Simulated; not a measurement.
# ZrGa, r2SCAN: a self-consistent calculation at fixed positions

Program: an electronic-structure code (development build), plane waves with its own PAW datasets. The cell is a known structure type with other elements put in, at an estimated volume. It was generated, and needn't be a real material.

## Input

Lengths are in Å, energies in eV and positions fractional. Keys for the starting density, mixing and convergence are left out.

```yaml
crystal:
  lattice:
    - [0.0, 2.594937, 2.594937]
    - [2.594937, 0.0, 2.594937]
    - [2.594937, 2.594937, 0.0]
  atoms:
    - { symbol: Zr, position: [0.0, 0.0, 0.0] }
    - { symbol: Ga, position: [0.5, 0.5, 0.5] }
kpoints:
  mp_grid: { grid: [6, 6, 6], shift: [0.0, 0.0, 0.0] }
magnetization:
  spin_polarized: false
scf:
  occupations: { method: fermi_dirac }
  lower_state_search: "off"
hamiltonian:
  pseudopotentials: { kind: paw }
  xc: r2scan
basis:
  ecutwfc: 500
```

## Result

- Free energy: -7985.6640 eV per cell, -3992.8320 eV per atom (its zero depends on the PAW datasets)
- Energy extrapolated to zero smearing: -7985.6447 eV per cell
- Valence electrons: 25
- k-points at the start of the run: 16
- Spin: not polarised

Electrons near each atom are the smooth valence density's integral over a sphere (radii in Å: Zr 1.40, Ga 1.40). The spheres may overlap, only waves up to 11 Å⁻¹ are summed, and the values aren't ionic charges.

| Atom | Electrons |
|---|---|
| Zr 1 | 10.33 |
| Ga 2 | 12.60 |

Long-wave Fourier components of the smooth valence density, as its integral over the cell times exp(-iG·r), in electrons:

| h k l | d, Å | Re | Im |
|---|---|---|---|
| 0 0 1 | 2.996 | -3.23 | 0.00 |
| 0 1 0 | 2.996 | -3.23 | 0.00 |
| 1 0 0 | 2.996 | -3.23 | 0.00 |
| 1 1 1 | 2.996 | -3.23 | 0.00 |
| 0 1 1 | 2.595 | 13.2 | 0.00 |
| 1 0 1 | 2.595 | 13.2 | 0.00 |
| 1 1 0 | 2.595 | 13.2 | 0.00 |
| 0 1 -1 | 1.835 | 9.05 | 0.00 |
| 1 0 -1 | 1.835 | 9.05 | 0.00 |
| 1 1 2 | 1.835 | 9.05 | 0.00 |
| 1 -1 0 | 1.835 | 9.05 | 0.00 |
| 1 2 1 | 1.835 | 9.05 | 0.00 |
| 2 1 1 | 1.835 | 9.05 | 0.00 |
| 0 1 2 | 1.565 | -3.85 | 0.00 |

This state isn't known to be the ground state.
